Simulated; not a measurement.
# NCa, PBE: a self-consistent calculation at fixed positions

Program: an electronic-structure code (development build), plane waves with its own PAW datasets. The system is an isolated atom, molecule or cluster in a periodic box.

## Input

Lengths are in Å, energies in eV and positions fractional. Keys for the starting density, mixing and convergence are left out.

```yaml
crystal:
  lattice:
    - [7.945895, 0.0, 0.0]
    - [0.0, 8.058031, 0.0]
    - [0.0, 0.0, 8.199816]
  atoms:
    - { symbol: "N", position: [0.089448, 0.310802, 0.023625] }
    - { symbol: Ca, position: [0.330528, 0.190928, 0.133632] }
kpoints:
  mp_grid: { grid: [1, 1, 1], shift: [0.0, 0.0, 0.0] }
magnetization:
  spin_polarized: false
scf:
  occupations: { method: fermi_dirac }
  lower_state_search: "off"
hamiltonian:
  pseudopotentials: { kind: paw }
  xc: pbe
basis:
  ecutwfc: 420
```

## Result

- Free energy: -2195.1905 eV per cell, -1097.5953 eV per atom (its zero depends on the PAW datasets)
- Energy extrapolated to zero smearing: -2195.0642 eV per cell
- Valence electrons: 15
- k-points at the start of the run: 1
- Spin: not polarised

Electrons near each atom are the smooth valence density's integral over a sphere (radii in Å: N 1.02, Ca 1.40). The spheres may overlap, only waves up to 11 Å⁻¹ are summed, and the values aren't ionic charges.

| Atom | Electrons |
|---|---|
| N 1 | 4.30 |
| Ca 2 | 8.41 |

Long-wave Fourier components of the smooth valence density, as its integral over the cell times exp(-iG·r), in electrons:

| h k l | d, Å | Re | Im |
|---|---|---|---|
| 0 0 1 | 8.200 | 10.9 | -7.13 |
| 0 1 0 | 8.058 | 1.12 | -12.8 |
| 1 0 0 | 7.946 | 0.43 | -10.2 |
| 0 1 1 | 5.747 | -6.04 | -11.3 |
| 0 1 -1 | 5.747 | 6.23 | -7.52 |
| 1 0 1 | 5.706 | -3.85 | -5.01 |
| 1 0 -1 | 5.706 | 7.04 | -9.42 |
| 1 1 0 | 5.658 | -11.7 | -1.79 |
| 1 -1 0 | 5.658 | 5.90 | -1.09 |
| 1 1 1 | 4.657 | -8.13 | 4.03 |
| 1 1 -1 | 4.657 | -8.83 | -7.94 |
| 1 -1 1 | 4.657 | 0.58 | -2.79 |
| 1 -1 -1 | 4.657 | 7.50 | 4.22 |
| 0 0 2 | 4.100 | 3.23 | -8.18 |

This state isn't known to be the ground state.
